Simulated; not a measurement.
# Sn2As2, r2SCAN: a self-consistent calculation at fixed positions

Program: an electronic-structure code (development build), plane waves with its own PAW datasets. The cell is strained, with displaced atoms. It was generated, and needn't be a real material.

## Input

Lengths are in Å, energies in eV and positions fractional. Keys for the starting density, mixing and convergence are left out.

```yaml
crystal:
  lattice:
    - [-2.889905, 5.754289, 2.845497]
    - [2.891197, -0.01477, 2.876329]
    - [2.868557, 2.862536, 0.00787]
  atoms:
    - { symbol: Sn, position: [0.013782, 0.010205, 0.997135] }
    - { symbol: Sn, position: [0.499437, 0.495694, 0.00351] }
    - { symbol: As, position: [0.248698, 0.742763, 0.495067] }
    - { symbol: As, position: [0.760915, 0.2515, 0.490532] }
kpoints:
  mp_grid: { grid: [3, 5, 5], shift: [0.0, 0.0, 0.0] }
magnetization:
  spin_polarized: false
scf:
  occupations: { method: fermi_dirac, width: 0.0193 }
  lower_state_search: "off"
hamiltonian:
  pseudopotentials: { kind: paw }
  xc: r2scan
basis:
  ecutwfc: 500
```

## Result

- Free energy: -21806.5887 eV per cell, -5451.6472 eV per atom (its zero depends on the PAW datasets)
- Energy extrapolated to zero smearing: -21806.5886 eV per cell
- Valence electrons: 58
- k-points at the start of the run: 38
- Spin: not polarised

Electrons near each atom are the smooth valence density's integral over a sphere (radii in Å: Sn 1.40, As 1.40). The spheres may overlap, only waves up to 11 Å⁻¹ are summed, and the values aren't ionic charges.

| Atom | Electrons |
|---|---|
| Sn 1 | 12.15 |
| Sn 2 | 12.10 |
| As 3 | 14.10 |
| As 4 | 14.02 |

Long-wave Fourier components of the smooth valence density, as its integral over the cell times exp(-iG·r), in electrons:

| h k l | d, Å | Re | Im |
|---|---|---|---|
| 1 0 0 | 6.627 | 1.00 | -1.11 |
| 0 1 1 | 3.470 | 0.28 | -0.45 |
| 0 1 0 | 3.470 | -0.61 | -0.82 |
| 1 0 1 | 3.458 | -0.54 | -0.45 |
| 1 -1 0 | 3.337 | -3.84 | 0.63 |
| 1 1 1 | 3.314 | -3.89 | -1.80 |
| 2 0 0 | 3.313 | -3.87 | -0.16 |
| 0 0 1 | 3.302 | -3.86 | -1.00 |
| 1 -1 -1 | 2.879 | 35.1 | -2.16 |
| 2 0 1 | 2.873 | 35.1 | -1.61 |
| 1 1 0 | 2.865 | 35.0 | -1.16 |
| 2 -1 0 | 2.653 | -0.94 | -0.57 |
| 2 1 1 | 2.630 | -1.82 | -1.66 |
| 1 0 -1 | 2.623 | -0.99 | -0.85 |

This state isn't known to be the ground state.
